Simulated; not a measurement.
# Ge2Al2Nd, a composed functional: a self-consistent calculation at fixed positions

Program: an electronic-structure code (development build), plane waves with its own PAW datasets. The cell matches entry 1537017 of the Crystallography Open Database, at 1.023 times its volume per atom.

## Input

Lengths are in Å, energies in eV and positions fractional. Keys for the starting density, mixing and convergence are left out.

```yaml
crystal:
  lattice:
    - [4.30175393, 0.0, 0.0]
    - [-2.15087696, 3.72542571, 0.0]
    - [0.0, 0.0, 6.88441856]
  atoms:
    - { symbol: Ge, position: [0.3333, 0.6667, 0.26545] }
    - { symbol: Ge, position: [0.6667, 0.3333, 0.73455] }
    - { symbol: Al, position: [0.3333, 0.6667, 0.6423] }
    - { symbol: Al, position: [0.6667, 0.3333, 0.3577] }
    - { symbol: Nd, position: [0.0, 0.0, 0.0] }
kpoints:
  mp_grid: { grid: [5, 5, 3], shift: [0.0, 0.0, 0.5] }
magnetization:
  spin_polarized: false
scf:
  occupations: { method: fermi_dirac }
  lower_state_search: "off"
hamiltonian:
  pseudopotentials: { kind: paw }
  xc: { exchange: b88, correlation: pbe }
basis:
  ecutwfc: 420
```

## Result

- Free energy: -17048.5014 eV per cell, -3409.7003 eV per atom (its zero depends on the PAW datasets)
- Energy extrapolated to zero smearing: -17048.1733 eV per cell
- Valence electrons: 48
- k-points at the start of the run: 24
- Spin: not polarised

Electrons near each atom are the smooth valence density's integral over a sphere (radii in Å: Ge 1.40, Al 1.40, Nd 1.40). The spheres may overlap, only waves up to 11 Å⁻¹ are summed, and the values aren't ionic charges.

| Atom | Electrons |
|---|---|
| Ge 1 | 13.18 |
| Ge 2 | 13.18 |
| Al 3 | 2.13 |
| Al 4 | 2.13 |
| Nd 5 | 11.53 |

Long-wave Fourier components of the smooth valence density, as its integral over the cell times exp(-iG·r), in electrons:

| h k l | d, Å | Re | Im |
|---|---|---|---|
| 0 0 1 | 6.884 | 6.55 | 0.00 |
| 1 -1 0 | 3.725 | -3.61 | 0.00 |
| 0 1 0 | 3.725 | -3.60 | 0.00 |
| 1 0 0 | 3.725 | -3.60 | 0.00 |
| 0 0 2 | 3.442 | -13.2 | 0.00 |
| 1 -1 1 | 3.276 | 25.3 | 0.00 |
| 1 -1 -1 | 3.276 | -8.05 | 0.00 |
| 0 1 1 | 3.276 | 25.3 | 0.00 |
| 0 1 -1 | 3.276 | -8.05 | 0.00 |
| 1 0 1 | 3.276 | -8.05 | 0.00 |
| 1 0 -1 | 3.276 | 25.3 | 0.00 |
| 1 -1 2 | 2.528 | 11.0 | 0.00 |
| 1 -1 -2 | 2.528 | 16.4 | 0.00 |
| 0 1 2 | 2.528 | 11.0 | 0.00 |

This state isn't known to be the ground state.
